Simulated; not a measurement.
# S2CrCu, r2SCAN: a self-consistent calculation at fixed positions

Program: an electronic-structure code (development build), plane waves with its own PAW datasets. The cell is a known structure type with other elements put in, then strained and with its atoms displaced. It was generated, and needn't be a real material.

## Input

Lengths are in Å, energies in eV and positions fractional. Keys for the starting density, mixing and convergence are left out.

```yaml
crystal:
  lattice:
    - [3.527982, 0.001479, -0.002505]
    - [-1.762711, 3.059692, 0.001528]
    - [-1.76798, 1.019964, 6.220848]
  atoms:
    - { symbol: S, position: [0.99999, 0.049958, 0.985885] }
    - { symbol: S, position: [0.155032, 0.904685, 0.383708] }
    - { symbol: Cr, position: [0.758828, 0.272084, 0.25267] }
    - { symbol: Cu, position: [0.316109, 0.77139, 0.775923] }
kpoints:
  mp_grid: { grid: [6, 6, 3], shift: [0.0, 0.5, 0.5] }
magnetization:
  spin_polarized: false
scf:
  occupations: { method: methfessel_paxton, width: 0.0907 }
  lower_state_search: "off"
hamiltonian:
  pseudopotentials: { kind: paw }
  xc: r2scan
basis:
  ecutwfc: 500
```

## Result

- Free energy: -11825.2148 eV per cell, -2956.3037 eV per atom (its zero depends on the PAW datasets)
- Energy extrapolated to zero smearing: -11825.2150 eV per cell
- Valence electrons: 45
- k-points at the start of the run: 54
- Spin: not polarised

Electrons near each atom are the smooth valence density's integral over a sphere (radii in Å: S 1.32, Cr 1.40, Cu 1.40). The spheres may overlap, only waves up to 11 Å⁻¹ are summed, and the values aren't ionic charges.

| Atom | Electrons |
|---|---|
| S 1 | 5.45 |
| S 2 | 5.77 |
| Cr 3 | 13.75 |
| Cu 4 | 18.43 |

Long-wave Fourier components of the smooth valence density, as the integral over the cell of the density times exp(-iG·r), in electrons:

| h k l | d, Å | Re | Im |
|---|---|---|---|
| 0 0 1 | 6.220 | 3.86 | 2.08 |
| 0 0 2 | 3.110 | -20.5 | 8.40 |
| 0 1 0 | 3.020 | 5.36 | 5.80 |
| 1 0 0 | 3.017 | -1.26 | -6.11 |
| 1 -1 -1 | 3.016 | 7.01 | 7.66 |
| 0 1 1 | 2.908 | -21.0 | 2.69 |
| 1 0 -1 | 2.907 | -20.3 | 6.16 |
| 1 -1 0 | 2.903 | -20.6 | 1.57 |
| 0 1 -1 | 2.559 | 21.6 | -1.05 |
| 1 -1 -2 | 2.558 | 21.7 | 1.66 |
| 1 0 1 | 2.556 | 19.6 | -7.39 |
| 0 1 2 | 2.367 | -3.61 | -2.71 |
| 1 0 -2 | 2.366 | 1.32 | 3.79 |
| 1 -1 1 | 2.363 | -5.69 | -2.11 |

This state isn't known to be the ground state. Spin polarisation was switched off, and a magnetic state may lie much lower.
